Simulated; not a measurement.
# Si2Ir2La, PBE: a self-consistent calculation at fixed positions

Program: an electronic-structure code (development build), plane waves with its own PAW datasets. The cell matches entry 1539359 of the Crystallography Open Database, at 1.037 times its volume per atom.

## Input

Lengths are in Å, energies in eV and positions fractional. Keys for the starting density, mixing and convergence are left out.

```yaml
crystal:
  lattice:
    - [0.0, 4.144356, 0.0]
    - [4.144356, 0.0, 0.0]
    - [2.072178, 2.072178, -5.187025]
  atoms:
    - { symbol: Si, position: [0.373, 0.373, 0.254] }
    - { symbol: Si, position: [0.627, 0.627, 0.746] }
    - { symbol: Ir, position: [0.75, 0.25, 0.5] }
    - { symbol: Ir, position: [0.25, 0.75, 0.5] }
    - { symbol: La, position: [0.0, 0.0, 0.0] }
kpoints:
  mp_grid: { grid: [5, 5, 4], shift: [0.5, 0.5, 0.5] }
magnetization:
  spin_polarized: false
scf:
  occupations: { method: fermi_dirac }
  lower_state_search: "off"
hamiltonian:
  pseudopotentials: { kind: paw }
  xc: pbe
basis:
  ecutwfc: 420
```

## Result

- Free energy: -31397.5508 eV per cell, -6279.5102 eV per atom (its zero depends on the PAW datasets)
- Energy extrapolated to zero smearing: -31397.5188 eV per cell
- Valence electrons: 53
- k-points at the start of the run: 30
- Spin: not polarised

Electrons near each atom are the smooth valence density's integral over a sphere (radii in Å: Si 1.40, Ir 1.40, La 1.40). The spheres may overlap, only waves up to 11 Å⁻¹ are summed, and the values aren't ionic charges.

| Atom | Electrons |
|---|---|
| Si 1 | 3.87 |
| Si 2 | 3.87 |
| Ir 3 | 16.17 |
| Ir 4 | 16.17 |
| La 5 | 8.26 |

Long-wave Fourier components of the smooth valence density, as its integral over the cell times exp(-iG·r), in electrons:

| h k l | d, Å | Re | Im |
|---|---|---|---|
| 0 0 1 | 5.187 | -20.7 | 0.00 |
| 0 1 0 | 3.849 | 3.16 | 0.00 |
| 0 1 1 | 3.849 | 3.16 | 0.00 |
| 1 0 0 | 3.849 | 3.16 | 0.00 |
| 1 0 1 | 3.849 | 3.16 | 0.00 |
| 1 1 1 | 2.930 | -13.7 | 0.00 |
| 1 -1 0 | 2.930 | -13.7 | 0.00 |
| 0 1 2 | 2.655 | 4.19 | 0.00 |
| 0 1 -1 | 2.655 | 4.20 | 0.00 |
| 1 0 2 | 2.655 | 4.19 | 0.00 |
| 1 0 -1 | 2.655 | 4.20 | 0.00 |
| 0 0 2 | 2.594 | 18.4 | 0.00 |
| 1 1 0 | 2.551 | 19.3 | 0.00 |
| 1 1 2 | 2.551 | 19.3 | 0.00 |

This state isn't known to be the ground state.
